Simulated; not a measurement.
# AsC2O2, a composed functional: a self-consistent calculation at fixed positions

Program: an electronic-structure code (development build), plane waves with its own PAW datasets. The system is an isolated atom, molecule or cluster in a periodic box.

## Input

Lengths are in Å, energies in eV and positions fractional. Keys for the starting density, mixing and convergence are left out.

```yaml
crystal:
  lattice:
    - [10.339193, 0.0, 0.0]
    - [0.0, 11.060349, 0.0]
    - [0.0, 0.0, 15.393248]
  atoms:
    - { symbol: As, position: [0.487769999, 0.508988269, 0.496708686] }
    - { symbol: C, position: [0.466174799, 0.458820069, 0.37316665] }
    - { symbol: O, position: [0.459969866, 0.42997892, 0.308948253] }
    - { symbol: C, position: [0.526605013, 0.555359095, 0.620951871] }
    - { symbol: O, position: [0.540030134, 0.57002108, 0.691051747] }
kpoints:
  mp_grid: { grid: [1, 1, 1], shift: [0.0, 0.0, 0.0] }
magnetization:
  spin_polarized: false
scf:
  occupations: { method: fermi_dirac }
  lower_state_search: "off"
hamiltonian:
  pseudopotentials: { kind: paw }
  xc: { exchange: r2scan, correlation: pbesol }
basis:
  ecutwfc: 500
```

## Result

- Free energy: -6507.0539 eV per cell, -1301.4108 eV per atom (its zero depends on the PAW datasets)
- Energy extrapolated to zero smearing: -6506.9417 eV per cell
- Valence electrons: 35
- k-points at the start of the run: 1
- Spin: not polarised

Electrons near each atom are the smooth valence density's integral over a sphere (radii in Å: As 1.40, C 1.06, O 0.95). The spheres may overlap, only waves up to 11 Å⁻¹ are summed, and the values aren't ionic charges.

| Atom | Electrons |
|---|---|
| As 1 | 14.12 |
| C 2 | 5.47 |
| O 3 | 6.23 |
| C 4 | 5.09 |
| O 5 | 6.10 |

Long-wave Fourier components of the smooth valence density, as its integral over the cell times exp(-iG·r), in electrons:

| h k l | d, Å | Re | Im |
|---|---|---|---|
| 0 0 1 | 15.393 | -24.6 | -0.37 |
| 0 1 0 | 11.060 | -32.3 | 1.16 |
| 1 0 0 | 10.339 | -33.1 | -1.28 |
| 0 1 1 | 8.982 | 16.9 | -0.65 |
| 0 1 -1 | 8.982 | 29.1 | -1.50 |
| 1 0 1 | 8.583 | 19.6 | 1.54 |
| 1 0 -1 | 8.583 | 26.9 | 0.85 |
| 0 0 2 | 7.697 | 5.77 | 0.57 |
| 1 1 0 | 7.553 | 29.0 | 0.13 |
| 1 -1 0 | 7.553 | 32.1 | 2.34 |
| 1 1 1 | 6.781 | -12.2 | -0.53 |
| 1 1 -1 | 6.781 | -30.2 | 0.26 |
| 1 -1 1 | 6.781 | -24.9 | -2.57 |
| 1 -1 -1 | 6.781 | -20.0 | -1.79 |

This state isn't known to be the ground state.
